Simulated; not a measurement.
# Ir4Dy4Si4, r2SCAN: a self-consistent calculation at fixed positions

Program: an electronic-structure code (development build), plane waves with its own PAW datasets. The cell matches entry 1526723 of the Crystallography Open Database, at 0.969 times its volume per atom.

## Input

Lengths are in Å, energies in eV and positions fractional. Keys for the starting density, mixing and convergence are left out.

```yaml
crystal:
  lattice:
    - [6.74541313, 0.0, 0.0]
    - [0.0, 4.14905199, 0.0]
    - [0.0, 0.0, 7.36061159]
  atoms:
    - { symbol: Ir, position: [0.1599, 0.25, 0.0624] }
    - { symbol: Ir, position: [0.3401, 0.75, 0.5624] }
    - { symbol: Ir, position: [0.6599, 0.25, 0.4376] }
    - { symbol: Ir, position: [0.8401, 0.75, 0.9376] }
    - { symbol: Dy, position: [0.0044, 0.25, 0.685] }
    - { symbol: Dy, position: [0.4956, 0.75, 0.185] }
    - { symbol: Dy, position: [0.5044, 0.25, 0.815] }
    - { symbol: Dy, position: [0.9956, 0.75, 0.315] }
    - { symbol: Si, position: [0.2627, 0.25, 0.3656] }
    - { symbol: Si, position: [0.2373, 0.75, 0.8656] }
    - { symbol: Si, position: [0.7627, 0.25, 0.1344] }
    - { symbol: Si, position: [0.7373, 0.75, 0.6344] }
kpoints:
  mp_grid: { grid: [3, 4, 3], shift: [0.0, 0.5, 0.0] }
magnetization:
  spin_polarized: false
scf:
  occupations: { method: fermi_dirac, width: 0.026 }
hamiltonian:
  pseudopotentials: { kind: paw }
  xc: r2scan
basis:
  ecutwfc: 500
```

## Result

- Free energy: -92815.1161 eV per cell, -7734.5930 eV per atom (its zero depends on the PAW datasets)
- Energy extrapolated to zero smearing: -92815.0704 eV per cell
- Valence electrons: 164
- k-points at the start of the run: 18 (the crystal's symmetry wasn't imposed)
- Spin: not polarised

Electrons near each atom are the smooth valence density's integral over a sphere (radii in Å: Ir 1.40, Dy 1.40, Si 1.40). The spheres may overlap, only waves up to 11 Å⁻¹ are summed, and the values aren't ionic charges.

| Atom | Electrons |
|---|---|
| Ir 1 | 16.16 |
| Ir 2 | 16.16 |
| Ir 3 | 16.16 |
| Ir 4 | 16.16 |
| Dy 5 | 18.05 |
| Dy 6 | 18.05 |
| Dy 7 | 18.04 |
| Dy 8 | 18.04 |
| Si 9 | 3.79 |
| Si 10 | 3.79 |
| Si 11 | 3.78 |
| Si 12 | 3.78 |

Long-wave Fourier components of the smooth valence density, as its integral over the cell times exp(-iG·r), in electrons:

| h k l | d, Å | Re | Im |
|---|---|---|---|
| 1 0 1 | 4.973 | 1.88 | 0.00 |
| 1 0 -1 | 4.973 | 1.88 | 0.00 |
| 0 0 2 | 3.680 | -6.68 | 0.02 |
| 0 1 1 | 3.614 | 29.2 | 0.03 |
| 0 1 -1 | 3.614 | -29.2 | 0.03 |
| 2 0 0 | 3.373 | 29.6 | 0.00 |
| 1 0 2 | 3.231 | -21.5 | 0.00 |
| 1 0 -2 | 3.231 | 21.5 | 0.00 |
| 1 1 1 | 3.186 | -29.1 | 0.00 |
| 1 1 -1 | 3.186 | -29.1 | 0.00 |
| 1 -1 1 | 3.186 | 29.1 | 0.00 |
| 1 -1 -1 | 3.186 | 29.1 | 0.00 |
| 2 0 1 | 3.066 | -11.1 | 0.01 |
| 2 0 -1 | 3.066 | 11.1 | 0.01 |

This state isn't known to be the ground state.
